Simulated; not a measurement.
# Mg2In2, r2SCAN: a self-consistent calculation at fixed positions

Program: an electronic-structure code (development build), plane waves with its own PAW datasets. The cell is disordered. It was generated, and needn't be a real material.

## Input

Lengths are in Å, energies in eV and positions fractional. Keys for the starting density, mixing and convergence are left out.

```yaml
crystal:
  lattice:
    - [4.278801, 0.137211, -0.891601]
    - [0.577107, 4.081103, -0.235295]
    - [1.205398, -0.19675, 5.634591]
  atoms:
    - { symbol: Mg, position: [0.880719, 0.613514, 0.325844] }
    - { symbol: Mg, position: [0.38036, 0.693923, 0.995631] }
    - { symbol: In, position: [0.832121, 0.111615, 0.852166] }
    - { symbol: In, position: [0.426458, 0.191048, 0.453623] }
kpoints:
  mp_grid: { grid: [4, 5, 3], shift: [0.5, 0.0, 0.5] }
magnetization:
  spin_polarized: false
scf:
  occupations: { method: fermi_dirac }
  lower_state_search: "off"
hamiltonian:
  pseudopotentials: { kind: paw }
  xc: r2scan
basis:
  ecutwfc: 500
```

## Result

- Free energy: -15076.0330 eV per cell, -3769.0083 eV per atom (its zero depends on the PAW datasets)
- Energy extrapolated to zero smearing: -15076.0028 eV per cell
- Valence electrons: 46
- k-points at the start of the run: 30
- Spin: not polarised

Electrons near each atom are the smooth valence density's integral over a sphere (radii in Å: Mg 1.40, In 1.40). The spheres may overlap, only waves up to 11 Å⁻¹ are summed, and the values aren't ionic charges.

| Atom | Electrons |
|---|---|
| Mg 1 | 8.87 |
| Mg 2 | 8.86 |
| In 3 | 11.45 |
| In 4 | 11.46 |

Long-wave Fourier components of the smooth valence density, as the integral over the cell of the density times exp(-iG·r), in electrons:

| h k l | d, Å | Re | Im |
|---|---|---|---|
| 0 0 1 | 5.754 | 0.83 | -1.97 |
| 1 0 0 | 4.301 | -3.89 | 4.10 |
| 0 1 0 | 4.054 | 1.83 | -2.16 |
| 1 0 1 | 3.471 | -0.51 | 1.18 |
| 1 0 -1 | 3.420 | 4.06 | 0.07 |
| 0 1 -1 | 3.415 | -5.28 | -0.19 |
| 1 1 0 | 3.257 | 0.82 | 4.66 |
| 0 1 1 | 3.221 | 6.95 | 17.6 |
| 1 1 -1 | 2.882 | 19.4 | -19.5 |
| 0 0 2 | 2.877 | 6.92 | 17.0 |
| 1 1 1 | 2.789 | 17.4 | 6.98 |
| 1 -1 0 | 2.716 | -3.94 | -0.57 |
| 1 -1 1 | 2.506 | -15.9 | 17.9 |
| 0 1 -2 | 2.418 | -1.99 | -1.62 |

This state isn't known to be the ground state.
